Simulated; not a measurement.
# Sb4Ti4Sn4Si, r2SCAN: a self-consistent calculation at fixed positions

Program: an electronic-structure code (development build), plane waves with its own PAW datasets. The cell is a crystal's, with a point defect. It was generated, and needn't be a real material.

## Input

Lengths are in Å, energies in eV and positions fractional. Keys for the starting density, mixing and convergence are left out.

```yaml
crystal:
  lattice:
    - [-5.586939, 0.054317, -0.092476]
    - [2.954787, -0.086426, 9.756119]
    - [2.74476, 4.997144, 0.015771]
  atoms:
    - { symbol: Sb, position: [0.509613, 0.085334, 0.247387] }
    - { symbol: Sb, position: [0.654336, 0.406422, 0.235565] }
    - { symbol: Sb, position: [0.433232, 0.906386, 0.73814] }
    - { symbol: Sb, position: [0.312401, 0.60487, 0.772894] }
    - { symbol: Ti, position: [0.01293, 0.993683, 0.269509] }
    - { symbol: Ti, position: [0.26025, 0.491217, 0.23681] }
    - { symbol: Ti, position: [0.016377, 0.006409, 0.752896] }
    - { symbol: Ti, position: [0.741118, 0.499654, 0.756536] }
    - { symbol: Sn, position: [0.256307, 0.225367, 0.558956] }
    - { symbol: Sn, position: [0.918277, 0.250927, 0.896478] }
    - { symbol: Sn, position: [0.70699, 0.75081, 0.417753] }
    - { symbol: Sn, position: [0.052944, 0.743475, 0.088576] }
    - { symbol: Si, position: [0.243188, 0.378933, 0.809271] }
kpoints:
  mp_grid: { grid: [4, 2, 4], shift: [0.5, 0.5, 0.0] }
magnetization:
  spin_polarized: false
scf:
  occupations: { method: fermi_dirac }
  lower_state_search: "off"
hamiltonian:
  pseudopotentials: { kind: paw }
  xc: r2scan
basis:
  ecutwfc: 500
```

## Result

- Free energy: -60805.2885 eV per cell, -4677.3299 eV per atom (its zero depends on the PAW datasets)
- Energy extrapolated to zero smearing: -60805.1782 eV per cell
- Valence electrons: 168
- k-points at the start of the run: 16
- Spin: not polarised

Electrons near each atom are the smooth valence density's integral over a sphere (radii in Å: Sb 1.40, Ti 1.40, Sn 1.40, Si 1.40). The spheres may overlap, only waves up to 11 Å⁻¹ are summed, and the values aren't ionic charges.

| Atom | Electrons |
|---|---|
| Sb 1 | 13.14 |
| Sb 2 | 13.32 |
| Sb 3 | 13.12 |
| Sb 4 | 13.43 |
| Ti 5 | 10.95 |
| Ti 6 | 10.95 |
| Ti 7 | 10.91 |
| Ti 8 | 10.86 |
| Sn 9 | 12.57 |
| Sn 10 | 12.65 |
| Sn 11 | 12.27 |
| Sn 12 | 12.24 |
| Si 13 | 4.54 |

Long-wave Fourier components of the smooth valence density, as its integral over the cell times exp(-iG·r), in electrons:

| h k l | d, Å | Re | Im |
|---|---|---|---|
| 0 1 0 | 9.705 | -0.09 | -1.51 |
| 0 0 1 | 5.023 | 1.53 | 1.72 |
| 0 2 0 | 4.853 | 12.8 | -0.49 |
| 1 -1 0 | 4.810 | 9.22 | -3.75 |
| 1 0 0 | 4.731 | 0.83 | -8.03 |
| 1 -1 -1 | 4.723 | -4.44 | 5.70 |
| 1 0 -1 | 4.673 | 4.24 | -4.29 |
| 0 1 -1 | 4.483 | -4.84 | 0.81 |
| 0 1 1 | 4.440 | -10.2 | -0.28 |
| 1 -2 0 | 3.984 | 2.92 | -2.15 |
| 1 -2 -1 | 3.920 | 2.79 | -1.56 |
| 1 1 0 | 3.853 | 9.49 | -4.92 |
| 1 1 -1 | 3.834 | -7.39 | 2.38 |
| 0 2 -1 | 3.511 | -0.36 | 2.66 |

This state isn't known to be the ground state.
